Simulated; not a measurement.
# Cs2SbAuCl6, a composed functional: a self-consistent calculation at fixed positions

Program: an electronic-structure code (development build), plane waves with its own PAW datasets. The cell is a known structure type with other elements put in, at an estimated volume. It was generated, and needn't be a real material.

## Input

Lengths are in Å, energies in eV and positions fractional. Keys for the starting density, mixing and convergence are left out.

```yaml
crystal:
  lattice:
    - [0.0, 5.410544, 5.410544]
    - [5.410544, 0.0, 5.410544]
    - [5.410544, 5.410544, 0.0]
  atoms:
    - { symbol: Cs, position: [0.25, 0.25, 0.25] }
    - { symbol: Cs, position: [0.75, 0.75, 0.75] }
    - { symbol: Sb, position: [0.0, 0.0, 0.0] }
    - { symbol: Au, position: [0.5, 0.5, 0.5] }
    - { symbol: Cl, position: [0.75373, 0.24627, 0.24627] }
    - { symbol: Cl, position: [0.24627, 0.75373, 0.24627] }
    - { symbol: Cl, position: [0.24627, 0.75373, 0.75373] }
    - { symbol: Cl, position: [0.75373, 0.24627, 0.75373] }
    - { symbol: Cl, position: [0.24627, 0.24627, 0.75373] }
    - { symbol: Cl, position: [0.75373, 0.75373, 0.24627] }
kpoints:
  mp_grid: { grid: [3, 3, 3], shift: [0.0, 0.0, 0.0] }
magnetization:
  spin_polarized: false
scf:
  occupations: { method: fermi_dirac }
  lower_state_search: "off"
hamiltonian:
  pseudopotentials: { kind: paw }
  xc: { exchange: { slater: 0.23, b88: 0.77 }, correlation: pbe }
basis:
  ecutwfc: 420
```

## Result

- Free energy: -37250.7889 eV per cell, -3725.0789 eV per atom (its zero depends on the PAW datasets)
- Energy extrapolated to zero smearing: -37250.7865 eV per cell
- Valence electrons: 94
- k-points at the start of the run: 4
- Spin: not polarised

Electrons near each atom are the smooth valence density's integral over a sphere (radii in Å: Cs 1.40, Sb 1.40, Au 1.40, Cl 1.28). The spheres may overlap, only waves up to 11 Å⁻¹ are summed, and the values aren't ionic charges.

| Atom | Electrons |
|---|---|
| Cs 1 | 6.67 |
| Cs 2 | 6.67 |
| Sb 3 | 12.81 |
| Au 4 | 17.59 |
| Cl 5 | 6.17 |
| Cl 6 | 6.17 |
| Cl 7 | 6.17 |
| Cl 8 | 6.17 |
| Cl 9 | 6.17 |
| Cl 10 | 6.17 |

Long-wave Fourier components of the smooth valence density, as its integral over the cell times exp(-iG·r), in electrons:

| h k l | d, Å | Re | Im |
|---|---|---|---|
| 0 0 1 | 6.248 | -3.20 | 0.00 |
| 0 1 0 | 6.248 | -3.20 | 0.00 |
| 1 0 0 | 6.248 | -3.20 | 0.00 |
| 1 1 1 | 6.248 | -3.20 | 0.00 |
| 0 1 1 | 5.410 | 27.5 | 0.00 |
| 1 0 1 | 5.410 | 27.5 | 0.00 |
| 1 1 0 | 5.410 | 27.5 | 0.00 |
| 1 2 1 | 3.826 | 23.8 | 0.00 |
| 2 1 1 | 3.826 | 23.8 | 0.00 |
| 0 1 -1 | 3.826 | 23.8 | 0.00 |
| 1 0 -1 | 3.826 | 23.8 | 0.00 |
| 1 1 2 | 3.826 | 23.8 | 0.00 |
| 1 -1 0 | 3.826 | 23.8 | 0.00 |
| 0 1 2 | 3.263 | -3.42 | 0.00 |

This state isn't known to be the ground state.
